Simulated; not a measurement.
# Tb4Pt4Ga4, LDA: a self-consistent calculation at fixed positions

Program: an electronic-structure code (development build), plane waves with its own PAW datasets. The cell is strained, with displaced atoms. It was generated, and needn't be a real material.

## Input

Lengths are in Å, energies in eV and positions fractional. Keys for the starting density, mixing and convergence are left out.

```yaml
crystal:
  lattice:
    - [6.889578, 0.012866, -0.001477]
    - [0.008218, 4.363659, 0.112295]
    - [-0.001635, 0.194544, 7.766399]
  atoms:
    - { symbol: Tb, position: [0.976918, 0.185002, 0.683942] }
    - { symbol: Tb, position: [0.492208, 0.721365, 0.175294] }
    - { symbol: Tb, position: [0.500681, 0.273694, 0.807262] }
    - { symbol: Tb, position: [0.979642, 0.782888, 0.320426] }
    - { symbol: Pt, position: [0.242448, 0.277663, 0.091174] }
    - { symbol: Pt, position: [0.287949, 0.759169, 0.58414] }
    - { symbol: Pt, position: [0.746335, 0.246986, 0.389385] }
    - { symbol: Pt, position: [0.792123, 0.731211, 0.9073] }
    - { symbol: Ga, position: [0.295166, 0.211454, 0.396881] }
    - { symbol: Ga, position: [0.179447, 0.689343, 0.916238] }
    - { symbol: Ga, position: [0.856881, 0.234094, 0.076149] }
    - { symbol: Ga, position: [0.654508, 0.756805, 0.593138] }
kpoints:
  mp_grid: { grid: [3, 4, 3], shift: [0.5, 0.5, 0.0] }
magnetization:
  spin_polarized: false
scf:
  occupations: { method: fermi_dirac }
  lower_state_search: "off"
hamiltonian:
  pseudopotentials: { kind: paw }
  xc: lda
basis:
  ecutwfc: 420
```

## Result

- Free energy: -102735.1020 eV per cell, -8561.2585 eV per atom (its zero depends on the PAW datasets)
- Energy extrapolated to zero smearing: -102733.5038 eV per cell
- Valence electrons: 200
- k-points at the start of the run: 18
- Spin: not polarised

Electrons near each atom are the smooth valence density's integral over a sphere (radii in Å: Tb 1.40, Pt 1.40, Ga 1.40). The spheres may overlap, only waves up to 11 Å⁻¹ are summed, and the values aren't ionic charges.

| Atom | Electrons |
|---|---|
| Tb 1 | 17.01 |
| Tb 2 | 16.96 |
| Tb 3 | 16.99 |
| Tb 4 | 17.07 |
| Pt 5 | 17.31 |
| Pt 6 | 17.11 |
| Pt 7 | 17.13 |
| Pt 8 | 17.15 |
| Ga 9 | 12.33 |
| Ga 10 | 12.44 |
| Ga 11 | 12.30 |
| Ga 12 | 12.24 |

Long-wave Fourier components of the smooth valence density, as its integral over the cell times exp(-iG·r), in electrons:

| h k l | d, Å | Re | Im |
|---|---|---|---|
| 0 0 1 | 7.759 | 1.72 | -1.27 |
| 1 0 0 | 6.889 | 3.00 | 0.72 |
| 1 0 -1 | 5.153 | 2.61 | 1.19 |
| 1 0 1 | 5.150 | -2.65 | -4.41 |
| 0 1 0 | 4.359 | 1.13 | 0.52 |
| 0 1 1 | 3.886 | -16.1 | -2.30 |
| 0 0 2 | 3.879 | 0.78 | 0.99 |
| 0 1 -1 | 3.721 | -11.8 | -1.65 |
| 1 1 0 | 3.690 | 9.65 | -0.51 |
| 1 -1 0 | 3.678 | 10.1 | 7.98 |
| 2 0 0 | 3.445 | -15.6 | 16.3 |
| 1 1 1 | 3.389 | -15.2 | 12.0 |
| 1 0 -2 | 3.381 | 17.3 | -13.4 |
| 1 -1 -1 | 3.380 | 8.30 | 4.03 |

This state isn't known to be the ground state.
